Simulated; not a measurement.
# DyH, PBE: a self-consistent calculation at fixed positions

Program: an electronic-structure code (development build), plane waves with its own PAW datasets. The cell is a known structure type with other elements put in, at an estimated volume. It was generated, and needn't be a real material.

## Input

Lengths are in Å, energies in eV and positions fractional. Keys for the starting density, mixing and convergence are left out.

```yaml
crystal:
  lattice:
    - [0.0, 2.401626, 2.401626]
    - [2.401626, 0.0, 2.401626]
    - [2.401626, 2.401626, 0.0]
  atoms:
    - { symbol: Dy, position: [0.0, 0.0, 0.0] }
    - { symbol: H, position: [0.5, 0.5, 0.5] }
kpoints:
  mp_grid: { grid: [6, 6, 6], shift: [0.0, 0.0, 0.0] }
magnetization:
  spin_polarized: false
scf:
  occupations: { method: fermi_dirac }
  lower_state_search: "off"
hamiltonian:
  pseudopotentials: { kind: paw }
  xc: pbe
basis:
  ecutwfc: 420
```

## Result

- Free energy: -10618.5558 eV per cell, -5309.2779 eV per atom (its zero depends on the PAW datasets)
- Energy extrapolated to zero smearing: -10618.2281 eV per cell
- Valence electrons: 21
- k-points at the start of the run: 16
- Spin: not polarised

Electrons near each atom are the smooth valence density's integral over a sphere (radii in Å: Dy 1.40, H 0.66). The spheres may overlap, only waves up to 11 Å⁻¹ are summed, and the values aren't ionic charges.

| Atom | Electrons |
|---|---|
| Dy 1 | 18.07 |
| H 2 | 0.66 |

Long-wave Fourier components of the smooth valence density, as its integral over the cell times exp(-iG·r), in electrons:

| h k l | d, Å | Re | Im |
|---|---|---|---|
| 0 0 1 | 2.773 | 11.3 | 0.00 |
| 0 1 0 | 2.773 | 11.3 | 0.00 |
| 1 0 0 | 2.773 | 11.3 | 0.00 |
| 1 1 1 | 2.773 | 11.3 | 0.00 |
| 0 1 1 | 2.402 | 11.1 | 0.00 |
| 1 0 1 | 2.402 | 11.1 | 0.00 |
| 1 1 0 | 2.402 | 11.1 | 0.00 |
| 0 1 -1 | 1.698 | 7.23 | 0.00 |
| 1 0 -1 | 1.698 | 7.23 | 0.00 |
| 1 1 2 | 1.698 | 7.23 | 0.00 |
| 1 2 1 | 1.698 | 7.23 | 0.00 |
| 1 -1 0 | 1.698 | 7.23 | 0.00 |
| 2 1 1 | 1.698 | 7.23 | 0.00 |
| 0 1 2 | 1.448 | 4.89 | 0.00 |

This state isn't known to be the ground state.
